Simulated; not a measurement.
# ScSnPd2, PBE: a self-consistent calculation at fixed positions

Program: an electronic-structure code (development build), plane waves with its own PAW datasets. The cell is a known structure type with other elements put in, at an estimated volume. It was generated, and needn't be a real material.

## Input

Lengths are in Å, energies in eV and positions fractional. Keys for the starting density, mixing and convergence are left out.

```yaml
crystal:
  lattice:
    - [0.0, 3.198677, 3.198677]
    - [3.198677, 0.0, 3.198677]
    - [3.198677, 3.198677, 0.0]
  atoms:
    - { symbol: Sc, position: [0.5, 0.5, 0.5] }
    - { symbol: Sn, position: [0.0, 0.0, 0.0] }
    - { symbol: Pd, position: [0.25, 0.25, 0.25] }
    - { symbol: Pd, position: [0.75, 0.75, 0.75] }
kpoints:
  mp_grid: { grid: [5, 5, 5], shift: [0.0, 0.0, 0.0] }
magnetization:
  spin_polarized: false
scf:
  occupations: { method: fermi_dirac, width: 0.0296 }
  lower_state_search: "off"
hamiltonian:
  pseudopotentials: { kind: paw }
  xc: pbe
basis:
  ecutwfc: 420
```

## Result

- Free energy: -22108.9104 eV per cell, -5527.2276 eV per atom (its zero depends on the PAW datasets)
- Energy extrapolated to zero smearing: -22108.9054 eV per cell
- Valence electrons: 61
- k-points at the start of the run: 10
- Spin: not polarised

Electrons near each atom are the smooth valence density's integral over a sphere (radii in Å: Sc 1.40, Sn 1.40, Pd 1.40). The spheres may overlap, only waves up to 11 Å⁻¹ are summed, and the values aren't ionic charges.

| Atom | Electrons |
|---|---|
| Sc 1 | 9.74 |
| Sn 2 | 12.49 |
| Pd 3 | 17.50 |
| Pd 4 | 17.50 |

Long-wave Fourier components of the smooth valence density, as its integral over the cell times exp(-iG·r), in electrons:

| h k l | d, Å | Re | Im |
|---|---|---|---|
| 0 1 0 | 3.693 | 2.15 | 0.00 |
| 1 0 0 | 3.693 | 2.15 | 0.00 |
| 0 0 1 | 3.693 | 2.15 | 0.00 |
| 1 1 1 | 3.693 | 2.15 | 0.00 |
| 0 1 1 | 3.199 | -9.24 | 0.00 |
| 1 0 1 | 3.199 | -9.24 | 0.00 |
| 1 1 0 | 3.199 | -9.24 | 0.00 |
| 0 1 -1 | 2.262 | 28.3 | 0.00 |
| 1 0 -1 | 2.262 | 28.3 | 0.00 |
| 1 2 1 | 2.262 | 28.3 | 0.00 |
| 1 -1 0 | 2.262 | 28.3 | 0.00 |
| 2 1 1 | 2.262 | 28.3 | 0.00 |
| 1 1 2 | 2.262 | 28.3 | 0.00 |
| 0 2 1 | 1.929 | 1.10 | 0.00 |

This state isn't known to be the ground state.
